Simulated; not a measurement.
# Ga4P3, HSE06: a self-consistent calculation at fixed positions

Program: an electronic-structure code (development build), plane waves with its own PAW datasets. The cell is a crystal's, with a point defect. It was generated, and needn't be a real material.

## Input

Lengths are in Å, energies in eV and positions fractional. Keys for the starting density, mixing and convergence are left out.

```yaml
crystal:
  lattice:
    - [-2.677982, -0.038775, 2.64503]
    - [2.790361, -5.385958, 2.83496]
    - [2.794459, 5.312506, 2.683957]
  atoms:
    - { symbol: Ga, position: [0.984437, 0.012163, 0.971559] }
    - { symbol: Ga, position: [0.954283, 0.523209, 0.514935] }
    - { symbol: Ga, position: [0.518231, 0.003575, 0.512537] }
    - { symbol: Ga, position: [0.545208, 0.529034, 0.98488] }
    - { symbol: P, position: [0.975472, 0.12961, 0.381999] }
    - { symbol: P, position: [0.033018, 0.558633, 0.891248] }
    - { symbol: P, position: [0.555319, 0.587867, 0.354295] }
kpoints:
  mp_grid: { grid: [3, 2, 2], shift: [0, 0, 0] }
magnetization:
  spin_polarized: false
scf:
  occupations: { method: fermi_dirac }
hamiltonian:
  pseudopotentials: { kind: paw }
  xc: hse06
basis:
  ecutwfc: 420
```

## Result

The hybrid ran on the mesh above. Its free energy and density were then corrected to a 5×3×3 mesh, by adding the change that a PBE run showed between the two meshes.

- Free energy: -17399.7364 eV per cell, -2485.6766 eV per atom (its zero depends on the PAW datasets)
- Valence electrons: 67
- k-points at the start of the run: 8
- Spin: not polarised

Electrons near each atom are the smooth valence density's integral over a sphere (radii in Å: Ga 1.40, P 1.39). The spheres may overlap, only waves up to 11 Å⁻¹ are summed, and the values aren't ionic charges.

| Atom | Electrons |
|---|---|
| Ga 1 | 11.61 |
| Ga 2 | 12.49 |
| Ga 3 | 11.98 |
| Ga 4 | 12.76 |
| P 5 | 4.62 |
| P 6 | 5.18 |
| P 7 | 4.97 |

Long-wave Fourier components of the smooth valence density, as its integral over the cell times exp(-iG·r), in electrons:

| h k l | d, Å | Re | Im |
|---|---|---|---|
| 0 1 0 | 6.387 | -4.02 | 3.27 |
| 0 0 1 | 6.271 | -2.55 | 1.82 |
| 0 1 -1 | 5.348 | -1.43 | 2.18 |
| 0 1 1 | 3.925 | -3.04 | 0.97 |
| 1 0 0 | 3.763 | 2.86 | 8.59 |
| 0 2 -1 | 3.270 | 1.47 | -4.49 |
| 1 0 -1 | 3.259 | 1.52 | -3.74 |
| 1 1 0 | 3.245 | 0.34 | -5.92 |
| 1 -1 0 | 3.239 | 1.90 | -0.56 |
| 0 1 -2 | 3.223 | 0.07 | 2.28 |
| 1 0 1 | 3.196 | 2.17 | 1.24 |
| 0 2 0 | 3.194 | 38.6 | -13.2 |
| 0 0 2 | 3.135 | 36.0 | 7.80 |
| 1 1 -1 | 3.108 | 34.5 | 1.00 |

This state isn't known to be the ground state.
